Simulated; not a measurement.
# Cu2F4, a composed functional: a self-consistent calculation at fixed positions

Program: an electronic-structure code (development build), plane waves with its own PAW datasets. The cell is a known structure type with other elements put in, at an estimated volume. It was generated, and needn't be a real material.

## Input

Lengths are in Å, energies in eV and positions fractional. Keys for the starting density, mixing and convergence are left out.

```yaml
crystal:
  lattice:
    - [4.92663967, 0.0, 0.0]
    - [0.0, 4.92663967, 0.0]
    - [0.0, 0.0, 3.36892295]
  atoms:
    - { symbol: Cu, position: [0.0, 0.0, 0.0] }
    - { symbol: Cu, position: [0.5, 0.5, 0.5] }
    - { symbol: F, position: [0.31, 0.31, 0.0] }
    - { symbol: F, position: [0.19, 0.81, 0.5] }
    - { symbol: F, position: [0.69, 0.69, 0.0] }
    - { symbol: F, position: [0.81, 0.19, 0.5] }
kpoints:
  mp_grid: { grid: [2, 2, 3], shift: [0, 0, 0] }
magnetization:
  spin_polarized: false
scf:
  occupations: { method: gaussian, width: 0.1523 }
hamiltonian:
  pseudopotentials: { kind: paw }
  xc: { preset: r2scan0, exx: 0.349 }
basis:
  ecutwfc: 500
```

## Result

The hybrid ran on the mesh above. Its free energy and density were then corrected to a 4×4×5 mesh, by adding the change that an r2SCAN run showed between the two meshes.

- Free energy: -16488.5585 eV per cell, -2748.0931 eV per atom (its zero depends on the PAW datasets)
- Valence electrons: 66
- k-points at the start of the run: 6
- Spin: not polarised

Electrons near each atom are the smooth valence density's integral over a sphere (radii in Å: Cu 1.40, F 0.96). The spheres may overlap, only waves up to 11 Å⁻¹ are summed, and the values aren't ionic charges.

| Atom | Electrons |
|---|---|
| Cu 1 | 18.02 |
| Cu 2 | 18.02 |
| F 3 | 6.71 |
| F 4 | 6.71 |
| F 5 | 6.71 |
| F 6 | 6.71 |

Long-wave Fourier components of the smooth valence density, as its integral over the cell times exp(-iG·r), in electrons:

| h k l | d, Å | Re | Im |
|---|---|---|---|
| 1 1 0 | 3.484 | 33.6 | 0.00 |
| 1 -1 0 | 3.484 | 33.6 | 0.00 |
| 0 1 1 | 2.781 | 20.1 | 0.00 |
| 0 1 -1 | 2.781 | 20.1 | 0.00 |
| 1 0 1 | 2.781 | 20.1 | 0.00 |
| 1 0 -1 | 2.781 | 20.1 | 0.00 |
| 0 2 0 | 2.463 | 12.2 | 0.00 |
| 2 0 0 | 2.463 | 12.2 | 0.00 |
| 1 1 1 | 2.422 | -16.5 | 0.00 |
| 1 1 -1 | 2.422 | -16.5 | 0.00 |
| 1 -1 1 | 2.422 | 16.5 | 0.00 |
| 1 -1 -1 | 2.422 | 16.5 | 0.00 |
| 1 2 0 | 2.203 | 11.4 | 0.00 |
| 1 -2 0 | 2.203 | -11.4 | 0.00 |

This state isn't known to be the ground state.
